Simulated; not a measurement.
# ZrRb2, r2SCAN: a self-consistent calculation at fixed positions

Program: an electronic-structure code (development build), plane waves with its own PAW datasets. The cell is a known structure type with other elements put in, at an estimated volume. It was generated, and needn't be a real material.

## Input

Lengths are in Å, energies in eV and positions fractional. Keys for the starting density, mixing and convergence are left out.

```yaml
crystal:
  lattice:
    - [2.195871, 3.803355, 0.0]
    - [-2.195871, 3.803355, 0.0]
    - [0.0, 0.0, 7.159996]
  atoms:
    - { symbol: Zr, position: [0.0, 0.0, 0.0] }
    - { symbol: Rb, position: [0.3333, 0.3334, 0.25] }
    - { symbol: Rb, position: [0.6667, 0.6666, 0.75] }
kpoints:
  mp_grid: { grid: [5, 5, 3], shift: [0.0, 0.0, 0.5] }
magnetization:
  spin_polarized: false
scf:
  occupations: { method: methfessel_paxton, width: 0.0293 }
  lower_state_search: "off"
hamiltonian:
  pseudopotentials: { kind: paw }
  xc: r2scan
basis:
  ecutwfc: 500
```

## Result

- Free energy: -10745.2161 eV per cell, -3581.7387 eV per atom (its zero depends on the PAW datasets)
- Energy extrapolated to zero smearing: -10745.2158 eV per cell
- Valence electrons: 30
- k-points at the start of the run: 24
- Spin: not polarised

Electrons near each atom are the smooth valence density's integral over a sphere (radii in Å: Zr 1.40, Rb 1.40). The spheres may overlap, only waves up to 11 Å⁻¹ are summed, and the values aren't ionic charges.

| Atom | Electrons |
|---|---|
| Zr 1 | 9.97 |
| Rb 2 | 7.56 |
| Rb 3 | 7.56 |

Long-wave Fourier components of the smooth valence density, as its integral over the cell times exp(-iG·r), in electrons:

| h k l | d, Å | Re | Im |
|---|---|---|---|
| 0 0 1 | 7.160 | 10.5 | 0.00 |
| 0 1 0 | 3.803 | 2.15 | 0.00 |
| 1 0 0 | 3.803 | 2.16 | 0.00 |
| 1 1 0 | 3.803 | 2.16 | 0.00 |
| 0 0 2 | 3.580 | -3.08 | 0.00 |
| 0 1 1 | 3.359 | -1.54 | 0.00 |
| 0 1 -1 | 3.359 | 14.6 | 0.00 |
| 1 0 1 | 3.359 | -1.54 | 0.00 |
| 1 0 -1 | 3.359 | 14.6 | 0.00 |
| 1 1 1 | 3.359 | 14.6 | 0.00 |
| 1 1 -1 | 3.359 | -1.54 | 0.00 |
| 0 1 2 | 2.607 | 8.42 | 0.00 |
| 0 1 -2 | 2.607 | 7.98 | 0.00 |
| 1 0 2 | 2.607 | 8.42 | 0.00 |

This state isn't known to be the ground state.
